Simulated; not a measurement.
# ScP, PBE: a self-consistent calculation at fixed positions

Program: an electronic-structure code (development build), plane waves with its own PAW datasets. The cell is a crystal's, with a point defect. It was generated, and needn't be a real material.

## Input

Lengths are in Å, energies in eV and positions fractional. Keys for the starting density, mixing and convergence are left out.

```yaml
crystal:
  lattice:
    - [0.009737, 2.703386, 2.63738]
    - [2.758192, -0.01777, 2.664887]
    - [2.746299, 2.719, -0.005878]
  atoms:
    - { symbol: Sc, position: [0.923723, 0.98522, 0.070559] }
    - { symbol: P, position: [0.55076, 0.456413, 0.483765] }
kpoints:
  mp_grid: { grid: [6, 6, 6], shift: [0.5, 0.5, 0.0] }
magnetization:
  spin_polarized: false
scf:
  occupations: { method: fermi_dirac }
  lower_state_search: "off"
hamiltonian:
  pseudopotentials: { kind: paw }
  xc: pbe
basis:
  ecutwfc: 420
```

## Result

- Free energy: -2894.0716 eV per cell, -1447.0358 eV per atom (its zero depends on the PAW datasets)
- Energy extrapolated to zero smearing: -2894.0711 eV per cell
- Valence electrons: 16
- k-points at the start of the run: 108
- Spin: not polarised

Electrons near each atom are the smooth valence density's integral over a sphere (radii in Å: Sc 1.40, P 1.39). The spheres may overlap, only waves up to 11 Å⁻¹ are summed, and the values aren't ionic charges.

| Atom | Electrons |
|---|---|
| Sc 1 | 9.62 |
| P 2 | 4.69 |

Long-wave Fourier components of the smooth valence density, as the integral over the cell of the density times exp(-iG·r), in electrons:

| h k l | d, Å | Re | Im |
|---|---|---|---|
| 0 1 0 | 3.147 | 4.54 | 0.04 |
| 0 0 1 | 3.129 | 3.87 | -3.05 |
| 1 1 1 | 3.119 | 4.43 | 0.73 |
| 1 0 0 | 3.104 | 3.86 | 3.69 |
| 0 1 1 | 2.747 | 6.82 | -1.43 |
| 1 0 1 | 2.720 | 7.20 | -0.11 |
| 1 1 0 | 2.654 | 6.03 | 2.95 |
| 1 -1 0 | 1.934 | 3.78 | 1.33 |
| 1 1 2 | 1.932 | 3.89 | -1.16 |
| 1 2 1 | 1.916 | 3.86 | 0.88 |
| 0 1 -1 | 1.911 | 3.45 | 1.96 |
| 1 0 -1 | 1.901 | 2.44 | 2.93 |
| 2 1 1 | 1.888 | 3.23 | 2.08 |
| 0 2 1 | 1.656 | 3.02 | -0.66 |

This state isn't known to be the ground state.
